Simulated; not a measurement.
# Ir2, PBE: a self-consistent calculation at fixed positions

Program: an electronic-structure code (development build), plane waves with its own PAW datasets. The cell is a known structure type with other elements put in, then strained and with its atoms displaced. It was generated, and needn't be a real material.

## Input

Lengths are in Å, energies in eV and positions fractional. Keys for the starting density, mixing and convergence are left out.

```yaml
crystal:
  lattice:
    - [1.352325, 2.302064, -0.058272]
    - [-1.328571, 2.28835, 0.001098]
    - [-0.093748, -0.052124, 4.303524]
  atoms:
    - { symbol: Ir, position: [0.316458, 0.348311, 0.23134] }
    - { symbol: Ir, position: [0.72844, 0.651274, 0.745174] }
kpoints:
  mp_grid: { grid: [8, 8, 4], shift: [0.5, 0.5, 0.5] }
magnetization:
  spin_polarized: false
scf:
  occupations: { method: fermi_dirac }
  lower_state_search: "off"
hamiltonian:
  pseudopotentials: { kind: paw }
  xc: pbe
basis:
  ecutwfc: 420
```

## Result

- Free energy: -23869.9642 eV per cell, -11934.9821 eV per atom (its zero depends on the PAW datasets)
- Energy extrapolated to zero smearing: -23869.9246 eV per cell
- Valence electrons: 34
- k-points at the start of the run: 128
- Spin: not polarised

Electrons near each atom are the smooth valence density's integral over a sphere (radii in Å: Ir 1.40). The spheres may overlap, only waves up to 11 Å⁻¹ are summed, and the values aren't ionic charges.

| Atom | Electrons |
|---|---|
| Ir 1 | 16.50 |
| Ir 2 | 16.50 |

Long-wave Fourier components of the smooth valence density, as its integral over the cell times exp(-iG·r), in electrons:

| h k l | d, Å | Re | Im |
|---|---|---|---|
| 0 0 1 | 4.299 | 1.12 | 0.08 |
| 1 0 0 | 2.323 | -3.90 | 0.55 |
| 0 1 0 | 2.304 | -8.32 | -0.01 |
| 1 1 0 | 2.295 | -8.82 | 1.24 |
| 0 0 2 | 2.150 | -12.7 | -1.88 |
| 1 0 -1 | 2.088 | 11.3 | -2.47 |
| 0 1 1 | 2.053 | -9.92 | -0.75 |
| 1 1 -1 | 2.045 | -9.28 | 2.01 |
| 0 1 -1 | 2.010 | 8.96 | -0.65 |
| 1 1 1 | 2.004 | 8.51 | -0.56 |
| 1 0 1 | 2.002 | -11.0 | 0.74 |
| 1 0 -2 | 1.619 | 2.46 | -0.73 |
| 0 1 2 | 1.592 | 3.40 | 0.51 |
| 1 1 -2 | 1.588 | 3.58 | -1.06 |

This state isn't known to be the ground state.
